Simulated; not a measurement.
# O6KClAs4, PBE: a self-consistent calculation at fixed positions

Program: an electronic-structure code (development build), plane waves with its own PAW datasets. The cell is a slab in vacuum. It was generated, and needn't be a real material.

## Input

Lengths are in Å, energies in eV and positions fractional. Keys for the starting density, mixing and convergence are left out.

```yaml
crystal:
  lattice:
    - [5.109072, 0.0, 0.0]
    - [0.058856, 8.675689, 0.0]
    - [0.0, 0.0, 14.796718]
  atoms:
    - { symbol: O, position: [0.363756, 0.330341, 0.210097] }
    - { symbol: O, position: [0.601865, 0.285937, 0.056085] }
    - { symbol: O, position: [0.808128, 0.30427, 0.216304] }
    - { symbol: O, position: [0.819254, 0.670887, 0.190729] }
    - { symbol: O, position: [0.662175, 0.702738, 0.03499] }
    - { symbol: O, position: [0.306386, 0.66081, 0.193288] }
    - { symbol: K, position: [0.058555, 0.502005, 0.049766] }
    - { symbol: Cl, position: [0.071792, 0.993335, 0.052372] }
    - { symbol: As, position: [0.089476, 0.210793, 0.265628] }
    - { symbol: As, position: [0.575161, 0.215847, 0.162932] }
    - { symbol: As, position: [0.096292, 0.797443, 0.260044] }
    - { symbol: As, position: [0.55276, 0.789407, 0.142432] }
kpoints:
  mp_grid: { grid: [4, 2, 1], shift: [0.5, 0.5, 0.0] }
magnetization:
  spin_polarized: false
scf:
  occupations: { method: gaussian, width: 0.2825 }
  lower_state_search: "off"
hamiltonian:
  pseudopotentials: { kind: paw }
  xc: pbe
basis:
  ecutwfc: 420
```

## Result

- Free energy: -25438.3408 eV per cell, -2119.8617 eV per atom (its zero depends on the PAW datasets)
- Energy extrapolated to zero smearing: -25438.1711 eV per cell
- Valence electrons: 112
- k-points at the start of the run: 4
- Spin: not polarised

Electrons near each atom are the smooth valence density's integral over a sphere (radii in Å: O 0.95, K 1.40, Cl 1.28, As 1.40). The spheres may overlap, only waves up to 11 Å⁻¹ are summed, and the values aren't ionic charges.

| Atom | Electrons |
|---|---|
| O 1 | 5.84 |
| O 2 | 5.62 |
| O 3 | 5.90 |
| O 4 | 5.57 |
| O 5 | 5.49 |
| O 6 | 5.66 |
| K 7 | 7.80 |
| Cl 8 | 6.02 |
| As 9 | 14.23 |
| As 10 | 16.59 |
| As 11 | 13.91 |
| As 12 | 14.76 |

Long-wave Fourier components of the smooth valence density, as its integral over the cell times exp(-iG·r), in electrons:

| h k l | d, Å | Re | Im |
|---|---|---|---|
| 0 0 1 | 14.797 | 47.8 | -83.9 |
| 0 1 0 | 8.676 | -1.29 | -0.54 |
| 0 1 1 | 7.484 | -7.03 | 2.30 |
| 0 1 -1 | 7.484 | -1.59 | 4.57 |
| 0 0 2 | 7.398 | -34.0 | -48.8 |
| 0 1 2 | 5.629 | -1.46 | 9.36 |
| 0 1 -2 | 5.629 | -6.97 | 2.38 |
| 1 0 0 | 5.109 | 0.78 | -0.12 |
| 0 0 3 | 4.932 | -20.0 | 12.8 |
| 1 0 1 | 4.829 | -15.6 | 7.40 |
| 1 0 -1 | 4.829 | -7.03 | 12.0 |
| 1 1 0 | 4.415 | 3.41 | -0.31 |
| 1 -1 0 | 4.389 | -0.26 | -5.36 |
| 0 2 0 | 4.338 | -50.8 | -0.10 |

This state isn't known to be the ground state.
